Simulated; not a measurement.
# Cu4Ge4La3, r2SCAN: a self-consistent calculation at fixed positions

Program: an electronic-structure code (development build), plane waves with its own PAW datasets. The cell is a known structure type with other elements put in, at an estimated volume. It was generated, and needn't be a real material.

## Input

Lengths are in Å, energies in eV and positions fractional. Keys for the starting density, mixing and convergence are left out.

```yaml
crystal:
  lattice:
    - [0.0, 0.0, 4.310002]
    - [0.0, -6.855689, 0.0]
    - [7.156177, 3.427844, -2.155001]
  atoms:
    - { symbol: Cu, position: [0.3282, 0.1402, 0.6564] }
    - { symbol: Cu, position: [0.6718, 0.8598, 0.3436] }
    - { symbol: Cu, position: [0.3282, 0.5162, 0.6564] }
    - { symbol: Cu, position: [0.6718, 0.4838, 0.3436] }
    - { symbol: Ge, position: [0.5, 0.809, 0.0] }
    - { symbol: Ge, position: [0.5, 0.191, 0.0] }
    - { symbol: Ge, position: [0.212, 0.712, 0.424] }
    - { symbol: Ge, position: [0.788, 0.288, 0.576] }
    - { symbol: La, position: [0.0, 0.5, 0.0] }
    - { symbol: La, position: [0.133, 0.133, 0.266] }
    - { symbol: La, position: [0.867, 0.867, 0.734] }
kpoints:
  mp_grid: { grid: [4, 3, 3], shift: [0.0, 0.0, 0.0] }
magnetization:
  spin_polarized: false
scf:
  occupations: { method: fermi_dirac }
  lower_state_search: "off"
hamiltonian:
  pseudopotentials: { kind: paw }
  xc: r2scan
basis:
  ecutwfc: 500
```

## Result

- Free energy: -62537.3727 eV per cell, -5685.2157 eV per atom (its zero depends on the PAW datasets)
- Energy extrapolated to zero smearing: -62537.3162 eV per cell
- Valence electrons: 165
- k-points at the start of the run: 14
- Spin: not polarised

Electrons near each atom are the smooth valence density's integral over a sphere (radii in Å: Cu 1.40, Ge 1.40, La 1.40). The spheres may overlap, only waves up to 11 Å⁻¹ are summed, and the values aren't ionic charges.

| Atom | Electrons |
|---|---|
| Cu 1 | 18.65 |
| Cu 2 | 18.65 |
| Cu 3 | 18.65 |
| Cu 4 | 18.65 |
| Ge 5 | 13.19 |
| Ge 6 | 13.19 |
| Ge 7 | 13.18 |
| Ge 8 | 13.18 |
| La 9 | 8.23 |
| La 10 | 8.32 |
| La 11 | 8.32 |

Long-wave Fourier components of the smooth valence density, as its integral over the cell times exp(-iG·r), in electrons:

| h k l | d, Å | Re | Im |
|---|---|---|---|
| 0 0 1 | 7.156 | -29.9 | 0.00 |
| 0 1 0 | 6.183 | -6.62 | 0.00 |
| 0 1 -1 | 6.183 | -6.62 | 0.00 |
| 1 0 0 | 4.127 | -33.8 | 0.00 |
| 1 0 -1 | 4.127 | -33.8 | 0.00 |
| 0 1 1 | 3.916 | 31.8 | 0.00 |
| 0 1 -2 | 3.916 | 31.8 | 0.00 |
| 1 1 -1 | 3.649 | -0.07 | 0.00 |
| 1 -1 0 | 3.649 | -0.07 | 0.00 |
| 0 0 2 | 3.578 | 4.57 | 0.00 |
| 0 2 -1 | 3.428 | -23.8 | 0.00 |
| 1 1 0 | 3.251 | -7.46 | 0.00 |
| 1 1 -2 | 3.251 | -7.45 | 0.00 |
| 1 -1 1 | 3.251 | -7.46 | 0.00 |

This state isn't known to be the ground state.
